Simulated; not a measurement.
# UNaO4, PBEsol with spin-orbit coupling: a self-consistent calculation at fixed positions

Program: an electronic-structure code (development build), plane waves with its own PAW datasets. The cell matches entry 9001846 of the Crystallography Open Database, at 1.000 times its volume per atom.

## Input

Lengths are in Å, energies in eV and positions fractional. Keys for the starting density, mixing and convergence are left out.

```yaml
crystal:
  lattice:
    - [1.977, 1.14142, 5.88667]
    - [-1.977, 1.14142, 5.88667]
    - [0.0, -2.28284, 5.88667]
  atoms:
    - { symbol: U, position: [0.0, 0.0, 0.0] }
    - { symbol: Na, position: [0.5, 0.5, 0.5] }
    - { symbol: O, position: [0.1069, 0.1069, 0.1069] }
    - { symbol: O, position: [0.8931, 0.8931, 0.8931] }
    - { symbol: O, position: [0.3488, 0.3488, 0.3488] }
    - { symbol: O, position: [0.6512, 0.6512, 0.6512] }
kpoints:
  mp_grid: { grid: [5, 5, 5], shift: [0.5, 0.5, 0.5] }
magnetization:
  noncollinear: true
  spin_orbit: true
scf:
  occupations: { method: fermi_dirac, width: 0.0163 }
hamiltonian:
  pseudopotentials: { kind: paw_fr }
  xc: pbesol
basis:
  ecutwfc: 420
```

## Result

- Free energy: -17713.0924 eV per cell, -2952.1821 eV per atom (its zero depends on the PAW datasets)
- Energy extrapolated to zero smearing: -17713.0907 eV per cell
- Valence electrons: 47
- k-points at the start of the run: 19
- Spin: spinor wavefunctions, with every site's spin moment under 0.01 μB

Electrons near each atom are the smooth valence density's integral over a sphere (radii in Å: U 1.40, Na 1.40, O 0.95). The spheres may overlap, only waves up to 11 Å⁻¹ are summed, and the values aren't ionic charges.

| Atom | Electrons |
|---|---|
| U 1 | 11.68 |
| Na 2 | 8.28 |
| O 3 | 5.71 |
| O 4 | 5.71 |
| O 5 | 5.62 |
| O 6 | 5.62 |

Long-wave Fourier components of the smooth valence density, as the integral over the cell of the density times exp(-iG·r), in electrons:

| h k l | d, Å | Re | Im |
|---|---|---|---|
| 1 1 1 | 5.887 | 8.34 | 0.00 |
| 0 0 1 | 3.362 | 1.38 | 0.00 |
| 0 1 0 | 3.362 | 1.38 | 0.00 |
| 1 0 0 | 3.362 | 1.38 | 0.00 |
| 1 1 0 | 3.193 | 11.9 | 0.00 |
| 0 1 1 | 3.193 | 11.9 | 0.00 |
| 1 0 1 | 3.193 | 11.9 | 0.00 |
| 2 2 2 | 2.943 | 13.5 | 0.00 |
| 1 1 2 | 2.706 | -3.15 | 0.00 |
| 1 2 1 | 2.706 | -3.15 | 0.00 |
| 2 1 1 | 2.706 | -3.15 | 0.00 |
| 2 2 1 | 2.458 | -10.2 | 0.00 |
| 1 2 2 | 2.458 | -10.2 | 0.00 |
| 2 1 2 | 2.458 | -10.2 | 0.00 |

This state isn't known to be the ground state. An open f shell has many self-consistent states, and a run often ends in a higher one.
